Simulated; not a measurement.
# F2La2Se2, a composed functional: a self-consistent calculation at fixed positions

Program: an electronic-structure code (development build), plane waves with its own PAW datasets. The cell is a known structure type with other elements put in, at an estimated volume. It was generated, and needn't be a real material.

## Input

Lengths are in Å, energies in eV and positions fractional. Keys for the starting density, mixing and convergence are left out.

```yaml
crystal:
  lattice:
    - [4.159587, 0.0, 0.0]
    - [0.0, 4.159587, 0.0]
    - [0.0, 0.0, 7.176364]
  atoms:
    - { symbol: F, position: [0.75, 0.25, 0.0] }
    - { symbol: F, position: [0.25, 0.75, 0.0] }
    - { symbol: La, position: [0.25, 0.25, 0.2305] }
    - { symbol: La, position: [0.75, 0.75, 0.7695] }
    - { symbol: Se, position: [0.25, 0.25, 0.648] }
    - { symbol: Se, position: [0.75, 0.75, 0.352] }
kpoints:
  mp_grid: { grid: [3, 3, 2], shift: [0, 0, 0] }
magnetization:
  spin_polarized: false
scf:
  occupations: { method: gaussian, width: 0.1564 }
hamiltonian:
  pseudopotentials: { kind: paw }
  xc: { preset: r2scan0, exx: 0.221 }
basis:
  ecutwfc: 500
```

## Result

The hybrid ran on the mesh above. Its free energy and density were then corrected to a 4×4×3 mesh, by adding the change that an r2SCAN run showed between the two meshes.

- Free energy: -25117.4444 eV per cell, -4186.2407 eV per atom (its zero depends on the PAW datasets)
- Valence electrons: 68
- k-points at the start of the run: 6
- Spin: not polarised

Electrons near each atom are the smooth valence density's integral over a sphere (radii in Å: F 0.96, La 1.40, Se 1.40). The spheres may overlap, only waves up to 11 Å⁻¹ are summed, and the values aren't ionic charges.

| Atom | Electrons |
|---|---|
| F 1 | 6.75 |
| F 2 | 6.75 |
| La 3 | 8.02 |
| La 4 | 8.02 |
| Se 5 | 15.23 |
| Se 6 | 15.23 |

Long-wave Fourier components of the smooth valence density, as its integral over the cell times exp(-iG·r), in electrons:

| h k l | d, Å | Re | Im |
|---|---|---|---|
| 0 0 1 | 7.176 | -2.24 | 0.00 |
| 0 1 1 | 3.599 | 9.41 | 0.00 |
| 0 1 -1 | 3.599 | -9.41 | 0.00 |
| 1 0 1 | 3.599 | 9.41 | 0.00 |
| 1 0 -1 | 3.599 | -9.41 | 0.00 |
| 0 0 2 | 3.588 | -4.99 | 0.00 |
| 1 1 0 | 2.941 | -18.4 | 0.00 |
| 1 -1 0 | 2.941 | 18.4 | 0.00 |
| 1 1 1 | 2.722 | 21.9 | 0.00 |
| 1 1 -1 | 2.722 | 21.9 | 0.00 |
| 1 -1 1 | 2.722 | -21.9 | 0.00 |
| 1 -1 -1 | 2.722 | -21.9 | 0.00 |
| 0 1 2 | 2.717 | -21.2 | 0.00 |
| 0 1 -2 | 2.717 | 21.2 | 0.00 |

This state isn't known to be the ground state.
